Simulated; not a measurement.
# In2Sb4S8Br2, r2SCAN: a self-consistent calculation at fixed positions

Program: an electronic-structure code (development build), plane waves with its own PAW datasets. The cell is a crystal's, with a point defect. It was generated, and needn't be a real material.

## Input

Lengths are in Å, energies in eV and positions fractional. Keys for the starting density, mixing and convergence are left out.

```yaml
crystal:
  lattice:
    - [0.032755, 3.874042, -0.020938]
    - [10.007119, -1.851568, -0.159061]
    - [-4.196537, 1.954795, -10.170248]
  atoms:
    - { symbol: In, position: [0.349688, 0.106895, 0.437626] }
    - { symbol: In, position: [0.67056, 0.889901, 0.569389] }
    - { symbol: Sb, position: [0.053338, 0.31725, 0.218771] }
    - { symbol: Sb, position: [0.940777, 0.689797, 0.779514] }
    - { symbol: S, position: [0.699329, 0.31059, 0.897888] }
    - { symbol: Sb, position: [0.276915, 0.675735, 0.09188] }
    - { symbol: S, position: [0.206313, 0.073481, 0.649272] }
    - { symbol: S, position: [0.781211, 0.920501, 0.35193] }
    - { symbol: S, position: [0.325481, 0.508295, 0.866597] }
    - { symbol: S, position: [0.661833, 0.487116, 0.136333] }
    - { symbol: S, position: [0.106686, 0.174097, 0.972492] }
    - { symbol: S, position: [0.897073, 0.83031, 0.025513] }
    - { symbol: S, position: [0.437298, 0.135048, 0.210288] }
    - { symbol: Sb, position: [0.548676, 0.872904, 0.787577] }
    - { symbol: Br, position: [0.900512, 0.331827, 0.536419] }
    - { symbol: Br, position: [0.098323, 0.675368, 0.467975] }
kpoints:
  mp_grid: { grid: [5, 2, 2], shift: [0.5, 0.5, 0.5] }
magnetization:
  spin_polarized: false
scf:
  occupations: { method: cold, width: 0.0123 }
  lower_state_search: "off"
hamiltonian:
  pseudopotentials: { kind: paw }
  xc: r2scan
basis:
  ecutwfc: 500
```

## Result

- Free energy: -50054.0997 eV per cell, -3128.3812 eV per atom (its zero depends on the PAW datasets)
- Energy extrapolated to zero smearing: -50054.0997 eV per cell
- Valence electrons: 148
- k-points at the start of the run: 10
- Spin: not polarised

Electrons near each atom are the smooth valence density's integral over a sphere (radii in Å: In 1.40, Sb 1.40, S 1.32, Br 1.40). The spheres may overlap, only waves up to 11 Å⁻¹ are summed, and the values aren't ionic charges.

| Atom | Electrons |
|---|---|
| In 1 | 11.37 |
| In 2 | 11.62 |
| Sb 3 | 12.89 |
| Sb 4 | 13.14 |
| S 5 | 4.79 |
| Sb 6 | 12.91 |
| S 7 | 5.36 |
| S 8 | 5.33 |
| S 9 | 5.17 |
| S 10 | 5.13 |
| S 11 | 5.04 |
| S 12 | 5.23 |
| S 13 | 5.26 |
| Sb 14 | 13.37 |
| Br 15 | 6.07 |
| Br 16 | 6.11 |

Long-wave Fourier components of the smooth valence density, as its integral over the cell times exp(-iG·r), in electrons:

| h k l | d, Å | Re | Im |
|---|---|---|---|
| 0 0 1 | 10.229 | 2.90 | 4.74 |
| 0 1 0 | 9.323 | 11.0 | 13.9 |
| 0 1 -1 | 8.653 | 2.70 | -1.86 |
| 0 1 1 | 5.896 | -47.7 | 15.0 |
| 0 1 -2 | 5.398 | 1.48 | -7.84 |
| 0 0 2 | 5.115 | -2.84 | -4.40 |
| 0 2 -1 | 4.989 | -4.07 | -5.12 |
| 0 2 0 | 4.661 | -19.4 | 2.69 |
| 0 2 -2 | 4.326 | 1.22 | -13.4 |
| 0 1 2 | 3.918 | 8.08 | 3.31 |
| 1 0 0 | 3.788 | 4.26 | -4.29 |
| 1 -1 1 | 3.772 | 3.93 | 6.13 |
| 0 2 1 | 3.753 | -17.6 | -1.88 |
| 1 0 1 | 3.700 | -12.2 | -11.7 |

This state isn't known to be the ground state.
